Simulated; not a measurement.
# Br4S4, a composed functional: a self-consistent calculation at fixed positions

Program: an electronic-structure code (development build), plane waves with its own PAW datasets. The cell is a known structure type with other elements put in, at an estimated volume. It was generated, and needn't be a real material.

## Input

Lengths are in Å, energies in eV and positions fractional. Keys for the starting density, mixing and convergence are left out.

```yaml
crystal:
  lattice:
    - [-13.876218, 0.0, 0.0]
    - [0.0, -3.325795, 2.618126]
    - [0.0, 3.325795, 2.618126]
  atoms:
    - { symbol: Br, position: [0.83361, 0.9389, 0.0611] }
    - { symbol: Br, position: [0.16639, 0.0611, 0.9389] }
    - { symbol: Br, position: [0.66639, 0.4389, 0.5611] }
    - { symbol: Br, position: [0.33361, 0.5611, 0.4389] }
    - { symbol: S, position: [0.94816, 0.1849, 0.4403] }
    - { symbol: S, position: [0.05184, 0.4403, 0.1849] }
    - { symbol: S, position: [0.55184, 0.6849, 0.9403] }
    - { symbol: S, position: [0.44816, 0.9403, 0.6849] }
kpoints:
  mp_grid: { grid: [2, 5, 5], shift: [0.5, 0.5, 0.5] }
magnetization:
  spin_polarized: false
scf:
  occupations: { method: fermi_dirac, width: 0.0206 }
  lower_state_search: "off"
hamiltonian:
  pseudopotentials: { kind: paw }
  xc: { exchange: { rpbe: 0.89, b88: 0.11 }, correlation: lyp }
basis:
  ecutwfc: 420
```

## Result

- Free energy: -14785.7620 eV per cell, -1848.2203 eV per atom (its zero depends on the PAW datasets)
- Energy extrapolated to zero smearing: -14785.7620 eV per cell
- Valence electrons: 52
- k-points at the start of the run: 9
- Spin: not polarised

Electrons near each atom are the smooth valence density's integral over a sphere (radii in Å: Br 1.40, S 1.32). The spheres may overlap, only waves up to 11 Å⁻¹ are summed, and the values aren't ionic charges.

| Atom | Electrons |
|---|---|
| Br 1 | 5.99 |
| Br 2 | 5.99 |
| Br 3 | 5.99 |
| Br 4 | 5.99 |
| S 5 | 5.12 |
| S 6 | 5.12 |
| S 7 | 5.12 |
| S 8 | 5.12 |

Long-wave Fourier components of the smooth valence density, as its integral over the cell times exp(-iG·r), in electrons:

| h k l | d, Å | Re | Im |
|---|---|---|---|
| 2 0 0 | 6.938 | 4.37 | 0.00 |
| 1 0 1 | 3.945 | 3.96 | -8.61 |
| 1 0 -1 | 3.945 | 3.96 | 8.61 |
| 1 1 0 | 3.945 | 3.96 | -8.61 |
| 1 -1 0 | 3.945 | 3.96 | 8.61 |
| 2 0 1 | 3.539 | 2.57 | -4.88 |
| 2 0 -1 | 3.539 | -2.57 | -4.88 |
| 2 1 0 | 3.539 | -2.57 | 4.88 |
| 2 -1 0 | 3.539 | 2.57 | 4.88 |
| 4 0 0 | 3.469 | -3.93 | 0.00 |
| 0 1 -1 | 3.326 | 9.04 | 0.00 |
| 1 1 -1 | 3.234 | -11.2 | 0.00 |
| 1 -1 1 | 3.234 | 11.2 | 0.00 |
| 3 0 1 | 3.074 | -12.4 | -3.69 |

This state isn't known to be the ground state.
